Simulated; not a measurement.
# NaF6P2BO4, a composed functional: a self-consistent calculation at fixed positions

Program: an electronic-structure code (development build), plane waves with its own PAW datasets. The cell is a stack of two films. It was generated, and needn't be a real material.

## Input

Lengths are in Å, energies in eV and positions fractional. Keys for the starting density, mixing and convergence are left out.

```yaml
crystal:
  lattice:
    - [4.851314, -0.095883, 0.002084]
    - [2.510791, -4.427486, 0.045979]
    - [0.003857, -0.093703, 9.172215]
  atoms:
    - { symbol: Na, position: [0.351552, 0.240059, 0.086604] }
    - { symbol: F, position: [0.124971, 0.043229, 0.258249] }
    - { symbol: F, position: [0.304407, 0.735963, 0.506962] }
    - { symbol: F, position: [0.852247, 0.738516, 0.501623] }
    - { symbol: F, position: [0.743851, 0.04409, 0.251389] }
    - { symbol: F, position: [0.889876, 0.155954, 0.495307] }
    - { symbol: F, position: [0.168054, 0.633331, 0.259793] }
    - { symbol: P, position: [0.008487, 0.924841, 0.366906] }
    - { symbol: P, position: [0.593133, 0.045112, 0.784638] }
    - { symbol: B, position: [0.296049, 0.70615, 0.711294] }
    - { symbol: O, position: [0.760134, 0.075756, 0.912353] }
    - { symbol: O, position: [0.925352, 0.944789, 0.698537] }
    - { symbol: O, position: [0.303146, 0.392099, 0.740387] }
    - { symbol: O, position: [0.437576, 0.789322, 0.799483] }
kpoints:
  mp_grid: { grid: [4, 4, 2], shift: [0.5, 0.5, 0.5] }
magnetization:
  spin_polarized: false
scf:
  occupations: { method: fermi_dirac, width: 0.0208 }
  lower_state_search: "off"
hamiltonian:
  pseudopotentials: { kind: paw }
  xc: { exchange: pbe, correlation: none }
basis:
  ecutwfc: 420
```

## Result

- Free energy: -10141.4049 eV per cell, -724.3861 eV per atom (its zero depends on the PAW datasets)
- Energy extrapolated to zero smearing: -10141.4049 eV per cell
- Valence electrons: 88
- k-points at the start of the run: 16
- Spin: not polarised

Electrons near each atom are the smooth valence density's integral over a sphere (radii in Å: Na 1.40, F 0.96, P 1.39, B 1.15, O 0.95). The spheres may overlap, only waves up to 11 Å⁻¹ are summed, and the values aren't ionic charges.

| Atom | Electrons |
|---|---|
| Na 1 | 8.27 |
| F 2 | 7.04 |
| F 3 | 6.76 |
| F 4 | 6.68 |
| F 5 | 6.95 |
| F 6 | 6.85 |
| F 7 | 6.84 |
| P 8 | 11.32 |
| P 9 | 8.02 |
| B 10 | 4.38 |
| O 11 | 5.89 |
| O 12 | 5.89 |
| O 13 | 5.80 |
| O 14 | 5.94 |

Long-wave Fourier components of the smooth valence density, as its integral over the cell times exp(-iG·r), in electrons:

| h k l | d, Å | Re | Im |
|---|---|---|---|
| 0 0 1 | 9.171 | -12.1 | -1.11 |
| 0 0 2 | 4.585 | -12.1 | 1.84 |
| 0 1 0 | 4.376 | 22.0 | 4.26 |
| 1 1 0 | 4.314 | 14.6 | 22.0 |
| 1 0 0 | 4.173 | 7.61 | -5.75 |
| 0 1 1 | 3.981 | -4.64 | -19.1 |
| 1 1 1 | 3.919 | -10.9 | 2.99 |
| 0 1 -1 | 3.919 | 5.18 | -12.0 |
| 1 1 -1 | 3.888 | -13.9 | 4.71 |
| 1 0 -1 | 3.812 | -10.2 | 6.77 |
| 1 0 1 | 3.784 | -18.9 | -13.6 |
| 0 1 2 | 3.199 | -10.4 | 3.07 |
| 1 1 2 | 3.158 | 0.36 | 0.07 |
| 0 1 -2 | 3.134 | 0.74 | -5.65 |

This state isn't known to be the ground state.
